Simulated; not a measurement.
# AuEu3S6, r2SCAN: a self-consistent calculation at fixed positions

Program: an electronic-structure code (development build), plane waves with its own PAW datasets. The cell is a known structure type with other elements put in, at an estimated volume. It was generated, and needn't be a real material.

## Input

Lengths are in Å, energies in eV and positions fractional. Keys for the starting density, mixing and convergence are left out.

```yaml
crystal:
  lattice:
    - [4.222364, 0.0, 0.0]
    - [-0.101589, 6.403009, 0.0]
    - [-1.807088, -0.146571, 7.853491]
  atoms:
    - { symbol: Au, position: [0.0, 0.0, 0.0] }
    - { symbol: Eu, position: [0.388, 0.478, 0.2379] }
    - { symbol: Eu, position: [0.612, 0.522, 0.7621] }
    - { symbol: S, position: [0.162, 0.303, 0.885] }
    - { symbol: S, position: [0.838, 0.697, 0.115] }
    - { symbol: S, position: [0.484, 0.741, 0.478] }
    - { symbol: S, position: [0.516, 0.259, 0.522] }
    - { symbol: S, position: [0.13, 0.797, 0.793] }
    - { symbol: S, position: [0.87, 0.203, 0.207] }
    - { symbol: Eu, position: [0.0, 0.0, 0.5] }
kpoints:
  mp_grid: { grid: [5, 3, 3], shift: [0.5, 0.5, 0.5] }
magnetization:
  spin_polarized: false
scf:
  occupations: { method: fermi_dirac }
  lower_state_search: standard
hamiltonian:
  pseudopotentials: { kind: paw }
  xc: r2scan
basis:
  ecutwfc: 500
```

## Result

- Free energy: -44932.4945 eV per cell, -4493.2495 eV per atom (its zero depends on the PAW datasets)
- Energy extrapolated to zero smearing: -44932.4842 eV per cell
- Valence electrons: 106
- k-points at the start of the run: 23
- Spin: not polarised

Electrons near each atom are the smooth valence density's integral over a sphere (radii in Å: Au 1.40, Eu 1.40, S 1.32). The spheres may overlap, only waves up to 11 Å⁻¹ are summed, and the values aren't ionic charges.

| Atom | Electrons |
|---|---|
| Au 1 | 18.20 |
| Eu 2 | 14.83 |
| Eu 3 | 14.83 |
| S 4 | 5.50 |
| S 5 | 5.50 |
| S 6 | 5.59 |
| S 7 | 5.59 |
| S 8 | 5.58 |
| S 9 | 5.58 |
| Eu 10 | 14.80 |

Long-wave Fourier components of the smooth valence density, as its integral over the cell times exp(-iG·r), in electrons:

| h k l | d, Å | Re | Im |
|---|---|---|---|
| 0 0 1 | 7.854 | 4.81 | 0.00 |
| 0 1 0 | 6.402 | 1.68 | 0.00 |
| 0 1 -1 | 5.008 | 4.42 | 0.00 |
| 0 1 1 | 4.917 | -5.69 | 0.00 |
| 1 0 0 | 4.114 | 9.50 | 0.00 |
| 1 0 -1 | 4.036 | 18.9 | 0.00 |
| 0 0 2 | 3.927 | 4.40 | 0.00 |
| 1 -1 0 | 3.492 | 42.7 | 0.00 |
| 1 1 0 | 3.430 | 38.2 | 0.00 |
| 1 -1 -1 | 3.429 | -8.55 | 0.00 |
| 1 1 -1 | 3.399 | -14.1 | 0.00 |
| 0 1 -2 | 3.375 | 41.1 | 0.00 |
| 1 0 1 | 3.348 | 5.21 | 0.00 |
| 0 1 2 | 3.320 | 41.9 | 0.00 |

This state isn't known to be the ground state.
